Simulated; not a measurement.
# SrAs4Ir6, r2SCAN: a self-consistent calculation at fixed positions

Program: an electronic-structure code (development build), plane waves with its own PAW datasets. The cell is disordered. It was generated, and needn't be a real material.

## Input

Lengths are in Å, energies in eV and positions fractional. Keys for the starting density, mixing and convergence are left out.

```yaml
crystal:
  lattice:
    - [6.015938, 1.469885, 0.008068]
    - [0.235455, 6.167746, -0.508014]
    - [0.384128, 0.250382, 4.979325]
  atoms:
    - { symbol: Sr, position: [0.490021, 0.889013, 0.879148] }
    - { symbol: As, position: [0.335677, 0.537498, 0.651151] }
    - { symbol: As, position: [0.204532, 0.887836, 0.475168] }
    - { symbol: As, position: [0.651171, 0.230606, 0.659877] }
    - { symbol: Ir, position: [0.089427, 0.612161, 0.07842] }
    - { symbol: Ir, position: [0.9473, 0.214333, 0.291264] }
    - { symbol: Ir, position: [0.584114, 0.444879, 0.098095] }
    - { symbol: As, position: [0.013339, 0.173943, 0.796188] }
    - { symbol: Ir, position: [0.74341, 0.89383, 0.34773] }
    - { symbol: Ir, position: [0.935084, 0.553522, 0.619573] }
    - { symbol: Ir, position: [0.361639, 0.202573, 0.356118] }
kpoints:
  mp_grid: { grid: [3, 3, 4], shift: [0.5, 0.0, 0.5] }
magnetization:
  spin_polarized: false
scf:
  occupations: { method: fermi_dirac }
  lower_state_search: "off"
hamiltonian:
  pseudopotentials: { kind: paw }
  xc: r2scan
basis:
  ecutwfc: 500
```

## Result

- Free energy: -94699.0742 eV per cell, -8609.0067 eV per atom (its zero depends on the PAW datasets)
- Energy extrapolated to zero smearing: -94698.9320 eV per cell
- Valence electrons: 172
- k-points at the start of the run: 18
- Spin: not polarised

Electrons near each atom are the smooth valence density's integral over a sphere (radii in Å: Sr 1.40, As 1.40, Ir 1.40). The spheres may overlap, only waves up to 11 Å⁻¹ are summed, and the values aren't ionic charges.

| Atom | Electrons |
|---|---|
| Sr 1 | 8.36 |
| As 2 | 14.70 |
| As 3 | 14.58 |
| As 4 | 14.85 |
| Ir 5 | 15.94 |
| Ir 6 | 16.38 |
| Ir 7 | 15.99 |
| As 8 | 14.59 |
| Ir 9 | 16.15 |
| Ir 10 | 16.16 |
| Ir 11 | 16.33 |

Long-wave Fourier components of the smooth valence density, as its integral over the cell times exp(-iG·r), in electrons:

| h k l | d, Å | Re | Im |
|---|---|---|---|
| 0 1 0 | 5.948 | -8.76 | -18.0 |
| 1 0 0 | 5.928 | 11.6 | -1.26 |
| 0 0 1 | 4.973 | -24.4 | -4.56 |
| 1 1 0 | 4.938 | 9.59 | 7.91 |
| 1 0 1 | 4.012 | 0.47 | 4.83 |
| 0 1 -1 | 3.924 | -15.6 | 14.9 |
| 0 1 1 | 3.716 | -15.3 | -7.44 |
| 1 -1 0 | 3.716 | -10.6 | 0.68 |
| 1 0 -1 | 3.636 | -5.59 | 4.24 |
| 1 1 1 | 3.571 | 8.85 | 3.78 |
| 1 1 -1 | 3.441 | -0.32 | -13.7 |
| 1 -1 1 | 3.125 | -4.94 | -8.42 |
| 1 2 0 | 3.014 | -17.9 | -31.5 |
| 2 1 0 | 3.006 | -8.52 | -20.4 |

This state isn't known to be the ground state.
